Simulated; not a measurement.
# TiRb2Cl6, PBE: a self-consistent calculation at fixed positions

Program: an electronic-structure code (development build), plane waves with its own PAW datasets. The cell is a known structure type with other elements put in, then strained and with its atoms displaced. It was generated, and needn't be a real material.

## Input

Lengths are in Å, energies in eV and positions fractional. Keys for the starting density, mixing and convergence are left out.

```yaml
crystal:
  lattice:
    - [-0.120122, 4.997055, 4.992655]
    - [5.167185, -0.188871, 5.061403]
    - [5.10249, 5.001108, -0.124176]
  atoms:
    - { symbol: Ti, position: [0.999612, 0.991758, 0.024313] }
    - { symbol: Rb, position: [0.252086, 0.251779, 0.212281] }
    - { symbol: Rb, position: [0.728612, 0.763959, 0.757665] }
    - { symbol: Cl, position: [0.780368, 0.22895, 0.211539] }
    - { symbol: Cl, position: [0.244833, 0.793315, 0.211649] }
    - { symbol: Cl, position: [0.215758, 0.783376, 0.796228] }
    - { symbol: Cl, position: [0.733472, 0.228053, 0.791045] }
    - { symbol: Cl, position: [0.236507, 0.209754, 0.780828] }
    - { symbol: Cl, position: [0.71776, 0.791863, 0.235354] }
kpoints:
  mp_grid: { grid: [3, 3, 3], shift: [0.5, 0.5, 0.0] }
magnetization:
  spin_polarized: false
scf:
  occupations: { method: fermi_dirac }
  lower_state_search: "off"
hamiltonian:
  pseudopotentials: { kind: paw }
  xc: pbe
basis:
  ecutwfc: 420
```

## Result

- Free energy: -15527.1437 eV per cell, -1725.2382 eV per atom (its zero depends on the PAW datasets)
- Energy extrapolated to zero smearing: -15527.1436 eV per cell
- Valence electrons: 72
- k-points at the start of the run: 14
- Spin: not polarised

Electrons near each atom are the smooth valence density's integral over a sphere (radii in Å: Ti 1.40, Rb 1.40, Cl 1.28). The spheres may overlap, only waves up to 11 Å⁻¹ are summed, and the values aren't ionic charges.

| Atom | Electrons |
|---|---|
| Ti 1 | 11.22 |
| Rb 2 | 7.44 |
| Rb 3 | 7.43 |
| Cl 4 | 6.27 |
| Cl 5 | 6.27 |
| Cl 6 | 6.26 |
| Cl 7 | 6.21 |
| Cl 8 | 6.25 |
| Cl 9 | 6.20 |

Long-wave Fourier components of the smooth valence density, as its integral over the cell times exp(-iG·r), in electrons:

| h k l | d, Å | Re | Im |
|---|---|---|---|
| 0 1 0 | 6.042 | 18.2 | 0.16 |
| 0 0 1 | 5.942 | 19.7 | -1.42 |
| 1 0 0 | 5.932 | 10.3 | -0.03 |
| 1 1 1 | 5.750 | 11.9 | -1.05 |
| 0 1 1 | 5.192 | 8.99 | -2.41 |
| 1 0 1 | 5.088 | 7.74 | -3.25 |
| 1 1 0 | 5.086 | 7.65 | -1.42 |
| 1 -1 0 | 3.702 | 9.82 | 0.37 |
| 0 1 -1 | 3.668 | 10.9 | 0.15 |
| 1 0 -1 | 3.655 | 10.0 | -0.44 |
| 1 2 1 | 3.612 | 10.4 | -0.43 |
| 1 1 2 | 3.570 | 10.1 | 0.96 |
| 2 1 1 | 3.530 | 9.33 | -2.00 |
| 0 2 1 | 3.152 | 5.03 | -0.29 |

This state isn't known to be the ground state.
